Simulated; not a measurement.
# NdCeZn4Mg2, PBE: a self-consistent calculation at fixed positions

Program: an electronic-structure code (development build), plane waves with its own PAW datasets. The cell is a crystal's, with a point defect. It was generated, and needn't be a real material.

## Input

Lengths are in Å, energies in eV and positions fractional. Keys for the starting density, mixing and convergence are left out.

```yaml
crystal:
  lattice:
    - [-3.582193, 7.161576, 3.604492]
    - [3.307708, -0.063414, 3.456834]
    - [3.354314, 3.521859, -0.11002]
  atoms:
    - { symbol: Nd, position: [0.003327, 0.969426, 0.991441] }
    - { symbol: Ce, position: [0.516627, 0.5608, 0.887891] }
    - { symbol: Zn, position: [0.117954, 0.453928, 0.197246] }
    - { symbol: Zn, position: [0.644957, 0.833534, 0.263969] }
    - { symbol: Zn, position: [0.395487, 0.205395, 0.693361] }
    - { symbol: Zn, position: [0.858058, 0.630435, 0.738353] }
    - { symbol: Mg, position: [0.241379, 0.78358, 0.504153] }
    - { symbol: Mg, position: [0.720362, 0.208424, 0.494781] }
kpoints:
  mp_grid: { grid: [2, 4, 5], shift: [0.5, 0.5, 0.0] }
magnetization:
  spin_polarized: false
scf:
  occupations: { method: fermi_dirac }
  lower_state_search: "off"
hamiltonian:
  pseudopotentials: { kind: paw }
  xc: pbe
basis:
  ecutwfc: 420
```

## Result

- Free energy: -31029.2137 eV per cell, -3878.6517 eV per atom (its zero depends on the PAW datasets)
- Energy extrapolated to zero smearing: -31028.8084 eV per cell
- Valence electrons: 94
- k-points at the start of the run: 20
- Spin: not polarised

Electrons near each atom are the smooth valence density's integral over a sphere (radii in Å: Nd 1.40, Ce 1.40, Zn 1.40, Mg 1.40). The spheres may overlap, only waves up to 11 Å⁻¹ are summed, and the values aren't ionic charges.

| Atom | Electrons |
|---|---|
| Nd 1 | 11.64 |
| Ce 2 | 9.52 |
| Zn 3 | 11.27 |
| Zn 4 | 11.37 |
| Zn 5 | 11.29 |
| Zn 6 | 11.23 |
| Mg 7 | 8.89 |
| Mg 8 | 9.02 |

Long-wave Fourier components of the smooth valence density, as its integral over the cell times exp(-iG·r), in electrons:

| h k l | d, Å | Re | Im |
|---|---|---|---|
| 1 0 0 | 8.277 | 0.40 | 3.90 |
| 1 0 1 | 4.281 | 9.55 | -7.03 |
| 0 1 0 | 4.220 | -2.32 | 8.05 |
| 2 0 0 | 4.138 | -0.79 | -5.90 |
| 0 0 1 | 4.093 | -3.72 | 4.90 |
| 0 1 1 | 4.040 | 1.45 | 0.82 |
| 1 -1 0 | 4.019 | 3.01 | -2.86 |
| 1 1 1 | 3.923 | -0.54 | 1.57 |
| 2 0 1 | 3.566 | -7.41 | 2.35 |
| 1 1 0 | 3.545 | -6.68 | 8.32 |
| 1 -1 -1 | 3.395 | -8.63 | -3.02 |
| 1 0 -1 | 3.262 | 9.31 | 3.91 |
| 2 -1 0 | 3.213 | -6.36 | 3.37 |
| 2 1 1 | 3.196 | 11.7 | 6.08 |

This state isn't known to be the ground state.
